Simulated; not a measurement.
# Sb2I6, r2SCAN: a self-consistent calculation at fixed positions

Program: an electronic-structure code (development build), plane waves with its own PAW datasets. The cell matches entry 8104286 of the Crystallography Open Database, at 1.043 times its volume per atom.

## Input

Lengths are in Å, energies in eV and positions fractional. Keys for the starting density, mixing and convergence are left out.

```yaml
crystal:
  lattice:
    - [3.79277649, 2.18976052, 7.0649792]
    - [-3.79277649, 2.18976052, 7.0649792]
    - [0.0, -4.37952104, 7.0649792]
  atoms:
    - { symbol: Sb, position: [0.182, 0.182, 0.182] }
    - { symbol: Sb, position: [0.818, 0.818, 0.818] }
    - { symbol: I, position: [0.422, 0.0785, 0.741] }
    - { symbol: I, position: [0.741, 0.422, 0.0785] }
    - { symbol: I, position: [0.0785, 0.741, 0.422] }
    - { symbol: I, position: [0.578, 0.9215, 0.259] }
    - { symbol: I, position: [0.259, 0.578, 0.9215] }
    - { symbol: I, position: [0.9215, 0.259, 0.578] }
kpoints:
  mp_grid: { grid: [3, 3, 3], shift: [0.5, 0.5, 0.5] }
magnetization:
  spin_polarized: false
scf:
  occupations: { method: fermi_dirac, width: 0.0106 }
  lower_state_search: "off"
hamiltonian:
  pseudopotentials: { kind: paw }
  xc: r2scan
basis:
  ecutwfc: 500
```

## Result

- Free energy: -58169.3641 eV per cell, -7271.1705 eV per atom (its zero depends on the PAW datasets)
- Energy extrapolated to zero smearing: -58169.3641 eV per cell
- Valence electrons: 132
- k-points at the start of the run: 6
- Spin: not polarised

Electrons near each atom are the smooth valence density's integral over a sphere (radii in Å: Sb 1.40, I 1.40). The spheres may overlap, only waves up to 11 Å⁻¹ are summed, and the values aren't ionic charges.

| Atom | Electrons |
|---|---|
| Sb 1 | 12.78 |
| Sb 2 | 12.78 |
| I 3 | 15.04 |
| I 4 | 15.04 |
| I 5 | 15.04 |
| I 6 | 15.04 |
| I 7 | 15.04 |
| I 8 | 15.04 |

Long-wave Fourier components of the smooth valence density, as its integral over the cell times exp(-iG·r), in electrons:

| h k l | d, Å | Re | Im |
|---|---|---|---|
| 1 1 1 | 7.065 | -20.4 | 0.00 |
| 0 1 0 | 6.275 | 8.82 | 0.00 |
| 0 0 1 | 6.275 | 8.82 | 0.00 |
| 1 0 0 | 6.275 | 8.82 | 0.00 |
| 1 1 0 | 5.583 | -17.7 | 0.00 |
| 0 1 1 | 5.583 | -17.7 | 0.00 |
| 1 0 1 | 5.583 | -17.7 | 0.00 |
| 1 1 2 | 4.124 | -1.61 | 0.00 |
| 1 2 1 | 4.124 | -1.61 | 0.00 |
| 2 1 1 | 4.124 | -1.61 | 0.00 |
| 0 1 -1 | 3.793 | -15.3 | 0.00 |
| 1 0 -1 | 3.793 | -15.3 | 0.00 |
| 1 -1 0 | 3.793 | -15.3 | 0.00 |
| 2 2 1 | 3.562 | 17.7 | 0.00 |

This state isn't known to be the ground state.
